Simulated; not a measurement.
# Re2Ag2O8, PBE: a self-consistent calculation at fixed positions

Program: an electronic-structure code (development build), plane waves with its own PAW datasets. The cell is a slab in vacuum. It was generated, and needn't be a real material.

## Input

Lengths are in Å, energies in eV and positions fractional. Keys for the starting density, mixing and convergence are left out.

```yaml
crystal:
  lattice:
    - [5.485466, 0.0, 0.0]
    - [-2.735015, 10.174058, 0.0]
    - [0.0, 0.0, 11.684511]
  atoms:
    - { symbol: Re, position: [0.042982, 0.601168, 0.077311] }
    - { symbol: Re, position: [0.852635, 0.21817, 0.018986] }
    - { symbol: Ag, position: [0.24923, 0.001424, 0.161543] }
    - { symbol: Ag, position: [0.440854, 0.397147, 0.217593] }
    - { symbol: O, position: [0.271892, 0.767955, 0.096768] }
    - { symbol: O, position: [0.116998, 0.214355, 0.126065] }
    - { symbol: O, position: [0.897334, 0.595657, 0.221973] }
    - { symbol: O, position: [0.674952, 0.332134, 0.054371] }
    - { symbol: O, position: [0.635319, 0.056965, 0.02453] }
    - { symbol: O, position: [0.61314, 0.185974, 0.259753] }
    - { symbol: O, position: [0.794451, 0.828052, 0.1559] }
    - { symbol: O, position: [0.239936, 0.492812, 0.053485] }
kpoints:
  mp_grid: { grid: [4, 2, 1], shift: [0.0, 0.5, 0.0] }
magnetization:
  spin_polarized: false
scf:
  occupations: { method: fermi_dirac }
  lower_state_search: "off"
hamiltonian:
  pseudopotentials: { kind: paw }
  xc: pbe
basis:
  ecutwfc: 420
```

## Result

- Free energy: -41435.5070 eV per cell, -3452.9589 eV per atom (its zero depends on the PAW datasets)
- Energy extrapolated to zero smearing: -41435.2123 eV per cell
- Valence electrons: 116
- k-points at the start of the run: 4
- Spin: not polarised

Electrons near each atom are the smooth valence density's integral over a sphere (radii in Å: Re 1.40, Ag 1.40, O 0.95). The spheres may overlap, only waves up to 11 Å⁻¹ are summed, and the values aren't ionic charges.

| Atom | Electrons |
|---|---|
| Re 1 | 14.05 |
| Re 2 | 14.15 |
| Ag 3 | 17.62 |
| Ag 4 | 17.68 |
| O 5 | 5.46 |
| O 6 | 5.50 |
| O 7 | 5.48 |
| O 8 | 5.62 |
| O 9 | 5.56 |
| O 10 | 5.21 |
| O 11 | 5.17 |
| O 12 | 5.62 |

Long-wave Fourier components of the smooth valence density, as the integral over the cell of the density times exp(-iG·r), in electrons:

| h k l | d, Å | Re | Im |
|---|---|---|---|
| 0 0 1 | 11.684 | 69.8 | -71.1 |
| 0 1 0 | 10.174 | -5.67 | -20.6 |
| 0 1 1 | 7.673 | -10.2 | -6.29 |
| 0 1 -1 | 7.673 | 7.93 | -14.9 |
| 0 0 2 | 5.842 | -1.16 | -60.6 |
| 1 0 0 | 5.297 | 2.40 | -9.18 |
| 1 -1 0 | 5.295 | -13.1 | -15.7 |
| 0 2 0 | 5.087 | 4.81 | -4.28 |
| 0 1 2 | 5.066 | 2.64 | -2.55 |
| 0 1 -2 | 5.066 | 0.37 | -0.52 |
| 1 0 1 | 4.825 | -1.76 | 2.42 |
| 1 0 -1 | 4.825 | 25.2 | -9.49 |
| 1 -1 1 | 4.823 | -41.3 | -4.30 |
| 1 -1 -1 | 4.823 | 2.76 | 6.60 |

This state isn't known to be the ground state.
